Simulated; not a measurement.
# Cd3Ca3Pb3, PBEsol: a self-consistent calculation at fixed positions

Program: an electronic-structure code (development build), plane waves with its own PAW datasets. The cell is a known structure type with other elements put in, at an estimated volume. It was generated, and needn't be a real material.

## Input

Lengths are in Å, energies in eV and positions fractional. Keys for the starting density, mixing and convergence are left out.

```yaml
crystal:
  lattice:
    - [8.256947, 0.0, 0.0]
    - [-4.128474, 7.150727, 0.0]
    - [0.0, 0.0, 4.086899]
  atoms:
    - { symbol: Cd, position: [0.3333, 0.6667, 0.0] }
    - { symbol: Cd, position: [0.6667, 0.3333, 0.0] }
    - { symbol: Ca, position: [0.605, 0.0, 0.5] }
    - { symbol: Ca, position: [0.395, 0.395, 0.5] }
    - { symbol: Ca, position: [0.0, 0.605, 0.5] }
    - { symbol: Pb, position: [0.26, 0.0, 0.0] }
    - { symbol: Pb, position: [0.74, 0.74, 0.0] }
    - { symbol: Pb, position: [0.0, 0.26, 0.0] }
    - { symbol: Cd, position: [0.0, 0.0, 0.5] }
kpoints:
  mp_grid: { grid: [3, 3, 5], shift: [0.0, 0.0, 0.5] }
magnetization:
  spin_polarized: false
scf:
  occupations: { method: fermi_dirac, width: 0.0244 }
  lower_state_search: "off"
hamiltonian:
  pseudopotentials: { kind: paw }
  xc: pbesol
basis:
  ecutwfc: 420
```

## Result

- Free energy: -65201.2564 eV per cell, -7244.5840 eV per atom (its zero depends on the PAW datasets)
- Energy extrapolated to zero smearing: -65201.2542 eV per cell
- Valence electrons: 132
- k-points at the start of the run: 12
- Spin: not polarised

Electrons near each atom are the smooth valence density's integral over a sphere (radii in Å: Cd 1.40, Ca 1.40, Pb 1.40). The spheres may overlap, only waves up to 11 Å⁻¹ are summed, and the values aren't ionic charges.

| Atom | Electrons |
|---|---|
| Cd 1 | 18.79 |
| Cd 2 | 18.79 |
| Ca 3 | 8.40 |
| Ca 4 | 8.41 |
| Ca 5 | 8.40 |
| Pb 6 | 12.10 |
| Pb 7 | 12.10 |
| Pb 8 | 12.10 |
| Cd 9 | 18.88 |

Long-wave Fourier components of the smooth valence density, as its integral over the cell times exp(-iG·r), in electrons:

| h k l | d, Å | Re | Im |
|---|---|---|---|
| 0 1 0 | 7.151 | 5.71 | 0.00 |
| 1 0 0 | 7.151 | 5.71 | 0.00 |
| 1 -1 0 | 7.151 | 5.69 | 0.00 |
| 1 1 0 | 4.128 | 27.8 | -5.51 |
| 2 -1 0 | 4.128 | 27.8 | 5.51 |
| 1 -2 0 | 4.128 | 27.8 | -5.51 |
| 0 0 1 | 4.087 | 24.4 | 0.00 |
| 0 2 0 | 3.575 | 0.78 | 0.00 |
| 2 0 0 | 3.575 | 0.78 | 0.00 |
| 2 -2 0 | 3.575 | 0.81 | 0.00 |
| 0 1 1 | 3.548 | -18.4 | 0.00 |
| 0 1 -1 | 3.548 | -18.4 | 0.00 |
| 1 0 1 | 3.548 | -18.4 | 0.00 |
| 1 0 -1 | 3.548 | -18.4 | 0.00 |

This state isn't known to be the ground state.
